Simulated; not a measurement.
# KBrF3, r2SCAN: a self-consistent calculation at fixed positions

Program: an electronic-structure code (development build), plane waves with its own PAW datasets. The cell is a known structure type with other elements put in, at an estimated volume. It was generated, and needn't be a real material.

## Input

Lengths are in Å, energies in eV and positions fractional. Keys for the starting density, mixing and convergence are left out.

```yaml
crystal:
  lattice:
    - [3.05496, 1.763779, 2.765719]
    - [-3.05496, 1.763779, 2.765719]
    - [0.0, -3.527568, 2.765719]
  atoms:
    - { symbol: K, position: [0.0, 0.0, 0.0] }
    - { symbol: Br, position: [0.483, 0.483, 0.483] }
    - { symbol: F, position: [0.544, 0.116, 0.544] }
    - { symbol: F, position: [0.544, 0.544, 0.116] }
    - { symbol: F, position: [0.116, 0.544, 0.544] }
kpoints:
  mp_grid: { grid: [4, 4, 4], shift: [0.5, 0.5, 0.5] }
magnetization:
  spin_polarized: false
scf:
  occupations: { method: fermi_dirac }
  lower_state_search: "off"
hamiltonian:
  pseudopotentials: { kind: paw }
  xc: r2scan
basis:
  ecutwfc: 500
```

## Result

- Free energy: -6754.5546 eV per cell, -1350.9109 eV per atom (its zero depends on the PAW datasets)
- Energy extrapolated to zero smearing: -6754.5310 eV per cell
- Valence electrons: 37
- k-points at the start of the run: 10
- Spin: not polarised

Electrons near each atom are the smooth valence density's integral over a sphere (radii in Å: K 1.40, Br 1.40, F 0.96). The spheres may overlap, only waves up to 11 Å⁻¹ are summed, and the values aren't ionic charges.

| Atom | Electrons |
|---|---|
| K 1 | 7.79 |
| Br 2 | 8.78 |
| F 3 | 6.86 |
| F 4 | 6.86 |
| F 5 | 6.86 |

Long-wave Fourier components of the smooth valence density, as its integral over the cell times exp(-iG·r), in electrons:

| h k l | d, Å | Re | Im |
|---|---|---|---|
| 0 1 0 | 4.461 | -5.30 | -1.07 |
| 1 0 0 | 4.461 | -5.30 | -1.07 |
| 0 0 1 | 4.461 | -5.30 | -1.07 |
| 0 1 1 | 3.265 | 7.10 | 7.04 |
| 1 0 1 | 3.265 | 7.10 | 7.04 |
| 1 1 0 | 3.265 | 7.10 | 7.04 |
| 0 1 -1 | 3.055 | 3.50 | 0.00 |
| 1 0 -1 | 3.055 | 3.50 | 0.00 |
| 1 -1 0 | 3.055 | 3.50 | 0.00 |
| 1 1 1 | 2.766 | 7.10 | -15.4 |
| 1 -1 1 | 2.521 | 14.5 | -5.79 |
| 1 -1 -1 | 2.521 | 14.5 | 5.79 |
| 1 1 -1 | 2.521 | 14.5 | -5.79 |
| 0 2 0 | 2.231 | 12.8 | -8.80 |

This state isn't known to be the ground state.
